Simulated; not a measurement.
# SmCd, PBE: a self-consistent calculation at fixed positions

Program: an electronic-structure code (development build), plane waves with its own PAW datasets. The cell is a known structure type with other elements put in, then strained and with its atoms displaced. It was generated, and needn't be a real material.

## Input

Lengths are in Å, energies in eV and positions fractional. Keys for the starting density, mixing and convergence are left out.

```yaml
crystal:
  lattice:
    - [3.680786, -0.000731, 0.048512]
    - [-0.000731, 3.778429, 0.019401]
    - [0.048512, 0.019401, 3.784503]
  atoms:
    - { symbol: Sm, position: [0.443031, 0.50943, 0.418326] }
    - { symbol: Cd, position: [0.974306, 0.996835, 0.029027] }
kpoints:
  mp_grid: { grid: [5, 5, 5], shift: [0.5, 0.5, 0.5] }
magnetization:
  spin_polarized: true
scf:
  occupations: { method: methfessel_paxton, width: 0.0515 }
hamiltonian:
  pseudopotentials: { kind: paw }
  xc: pbe
basis:
  ecutwfc: 420
```

## Result

- Free energy: -16499.1814 eV per cell, -8249.5907 eV per atom (its zero depends on the PAW datasets)
- Energy extrapolated to zero smearing: -16499.1815 eV per cell
- Valence electrons: 36
- k-points at the start of the run: 63
- Spin: collinear
- Total spin moment of the cell: about 5.9 μB

Electrons near each atom are the smooth valence density's integral over a sphere (radii in Å: Sm 1.40, Cd 1.40). The spheres may overlap, only waves up to 11 Å⁻¹ are summed, and the values aren't ionic charges. The spin moments are the program's own, from other spheres that don't overlap.

| Atom | Electrons | Spin moment, μB |
|---|---|---|
| Sm 1 | 13.81 | 5.60 |
| Cd 2 | 18.89 | 0.02 |

Long-wave Fourier components of the smooth valence density, as its integral over the cell times exp(-iG·r), in electrons:

| h k l | d, Å | Re | Im |
|---|---|---|---|
| 0 0 1 | 3.783 | 5.95 | -8.00 |
| 0 1 0 | 3.778 | 4.86 | 0.94 |
| 1 0 0 | 3.680 | 5.32 | -1.19 |
| 0 1 1 | 2.687 | 19.2 | 1.41 |
| 1 0 1 | 2.673 | 17.3 | 5.65 |
| 0 1 -1 | 2.660 | 18.5 | -1.70 |
| 1 -1 0 | 2.637 | 19.0 | 4.81 |
| 1 1 0 | 2.635 | 19.3 | 4.45 |
| 1 0 -1 | 2.604 | 18.8 | 2.91 |
| 1 1 1 | 2.189 | 5.98 | -4.43 |
| 1 -1 1 | 2.175 | 6.48 | -5.26 |
| 1 -1 -1 | 2.152 | 3.57 | 3.75 |
| 1 1 -1 | 2.137 | 3.53 | 4.78 |
| 0 0 2 | 1.892 | 10.4 | 0.93 |

This state isn't known to be the ground state. An open f shell has many self-consistent states, and a run often ends in a higher one.
